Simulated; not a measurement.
# Mg2Cr4O8, PBE: a self-consistent calculation at fixed positions

Program: an electronic-structure code (development build), plane waves with its own PAW datasets. The cell is strained, with displaced atoms. It was generated, and needn't be a real material.

## Input

Lengths are in Å, energies in eV and positions fractional. Keys for the starting density, mixing and convergence are left out.

```yaml
crystal:
  lattice:
    - [0.011076, 4.192699, 4.196632]
    - [4.231804, 0.002269, 4.205439]
    - [4.225768, 4.19547, 0.008305]
  atoms:
    - { symbol: Mg, position: [0.127315, 0.140061, 0.116599] }
    - { symbol: Mg, position: [0.868523, 0.880871, 0.881056] }
    - { symbol: Cr, position: [0.511365, 0.48709, 0.499156] }
    - { symbol: Cr, position: [0.005017, 0.498768, 0.49848] }
    - { symbol: Cr, position: [0.50004, 0.503483, 0.006121] }
    - { symbol: Cr, position: [0.506095, 0.002304, 0.497965] }
    - { symbol: O, position: [0.265833, 0.258533, 0.264841] }
    - { symbol: O, position: [0.28192, 0.729319, 0.737251] }
    - { symbol: O, position: [0.257537, 0.271687, 0.717427] }
    - { symbol: O, position: [0.73702, 0.281873, 0.748771] }
    - { symbol: O, position: [0.700959, 0.261039, 0.270393] }
    - { symbol: O, position: [0.736996, 0.746971, 0.729267] }
    - { symbol: O, position: [0.272149, 0.704268, 0.25217] }
    - { symbol: O, position: [0.735879, 0.732922, 0.27984] }
kpoints:
  mp_grid: { grid: [4, 4, 4], shift: [0.5, 0.0, 0.5] }
magnetization:
  spin_polarized: false
scf:
  occupations: { method: fermi_dirac }
  lower_state_search: "off"
hamiltonian:
  pseudopotentials: { kind: paw }
  xc: pbe
basis:
  ecutwfc: 420
```

## Result

- Free energy: -21903.7758 eV per cell, -1564.5554 eV per atom (its zero depends on the PAW datasets)
- Energy extrapolated to zero smearing: -21903.4199 eV per cell
- Valence electrons: 124
- k-points at the start of the run: 32
- Spin: not polarised

Electrons near each atom are the smooth valence density's integral over a sphere (radii in Å: Mg 1.40, Cr 1.40, O 0.95). The spheres may overlap, only waves up to 11 Å⁻¹ are summed, and the values aren't ionic charges.

| Atom | Electrons |
|---|---|
| Mg 1 | 9.54 |
| Mg 2 | 9.74 |
| Cr 3 | 14.15 |
| Cr 4 | 13.99 |
| Cr 5 | 14.17 |
| Cr 6 | 14.08 |
| O 7 | 5.75 |
| O 8 | 5.70 |
| O 9 | 5.75 |
| O 10 | 5.74 |
| O 11 | 5.79 |
| O 12 | 5.74 |
| O 13 | 5.74 |
| O 14 | 5.74 |

Long-wave Fourier components of the smooth valence density, as its integral over the cell times exp(-iG·r), in electrons:

| h k l | d, Å | Re | Im |
|---|---|---|---|
| 1 1 1 | 4.863 | 15.8 | -0.86 |
| 0 1 0 | 4.859 | -17.2 | -1.79 |
| 0 0 1 | 4.850 | -15.5 | -0.63 |
| 1 0 0 | 4.846 | -17.4 | 0.93 |
| 0 1 1 | 4.223 | 0.26 | 2.11 |
| 1 1 0 | 4.197 | -0.90 | 2.01 |
| 1 0 1 | 4.193 | 0.36 | 0.53 |
| 1 2 1 | 2.983 | -14.9 | 2.22 |
| 1 1 2 | 2.977 | -14.7 | 0.00 |
| 1 -1 0 | 2.974 | 15.0 | 1.29 |
| 1 0 -1 | 2.971 | 14.8 | -2.33 |
| 0 1 -1 | 2.966 | 14.6 | -0.29 |
| 2 1 1 | 2.966 | -14.9 | 1.48 |
| 1 2 2 | 2.547 | -24.3 | 1.76 |

This state isn't known to be the ground state.
